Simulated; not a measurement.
# Mg4Tl2Li2, PBE: a self-consistent calculation at fixed positions

Program: an electronic-structure code (development build), plane waves with its own PAW datasets. The cell is strained, with displaced atoms. It was generated, and needn't be a real material.

## Input

Lengths are in Å, energies in eV and positions fractional. Keys for the starting density, mixing and convergence are left out.

```yaml
crystal:
  lattice:
    - [-3.499287, -0.164527, 3.403655]
    - [3.367684, 0.002484, 3.272052]
    - [0.167011, 6.820843, -0.162043]
  atoms:
    - { symbol: Mg, position: [0.990341, 0.538544, 0.251459] }
    - { symbol: Mg, position: [0.500904, 0.977085, 0.736386] }
    - { symbol: Mg, position: [0.012772, 0.513672, 0.747277] }
    - { symbol: Mg, position: [0.482749, 0.971916, 0.264564] }
    - { symbol: Tl, position: [0.031216, 0.021396, 0.993474] }
    - { symbol: Tl, position: [0.510079, 0.500282, 0.458531] }
    - { symbol: Li, position: [0.002636, 0.966558, 0.492232] }
    - { symbol: Li, position: [0.474644, 0.489833, 0.985092] }
kpoints:
  mp_grid: { grid: [4, 4, 3], shift: [0.5, 0.5, 0.0] }
magnetization:
  spin_polarized: false
scf:
  occupations: { method: fermi_dirac }
  lower_state_search: "off"
hamiltonian:
  pseudopotentials: { kind: paw }
  xc: pbe
basis:
  ecutwfc: 420
```

## Result

- Free energy: -30993.1225 eV per cell, -3874.1403 eV per atom (its zero depends on the PAW datasets)
- Energy extrapolated to zero smearing: -30993.0989 eV per cell
- Valence electrons: 72
- k-points at the start of the run: 24
- Spin: not polarised

Electrons near each atom are the smooth valence density's integral over a sphere (radii in Å: Mg 1.40, Tl 1.40, Li 1.40). The spheres may overlap, only waves up to 11 Å⁻¹ are summed, and the values aren't ionic charges.

| Atom | Electrons |
|---|---|
| Mg 1 | 9.00 |
| Mg 2 | 8.92 |
| Mg 3 | 8.94 |
| Mg 4 | 9.07 |
| Tl 5 | 11.48 |
| Tl 6 | 11.54 |
| Li 7 | 2.72 |
| Li 8 | 2.67 |

Long-wave Fourier components of the smooth valence density, as its integral over the cell times exp(-iG·r), in electrons:

| h k l | d, Å | Re | Im |
|---|---|---|---|
| 0 0 1 | 6.809 | -1.47 | -2.34 |
| 1 0 0 | 4.871 | -0.13 | -2.79 |
| 0 1 0 | 4.694 | -0.06 | 4.47 |
| 1 0 -1 | 4.095 | 14.1 | -4.91 |
| 0 1 -1 | 3.865 | 10.2 | -4.18 |
| 0 1 1 | 3.864 | 13.3 | 0.12 |
| 1 0 1 | 3.841 | 14.4 | -0.22 |
| 1 -1 0 | 3.429 | -9.84 | -1.89 |
| 0 0 2 | 3.405 | -11.1 | 5.12 |
| 1 1 0 | 3.333 | -10.2 | -2.70 |
| 1 -1 -1 | 3.122 | 4.56 | 2.24 |
| 1 1 -1 | 3.050 | 2.21 | 0.15 |
| 1 -1 1 | 3.006 | -1.09 | -1.20 |
| 1 1 1 | 2.940 | 0.30 | -3.11 |

This state isn't known to be the ground state.
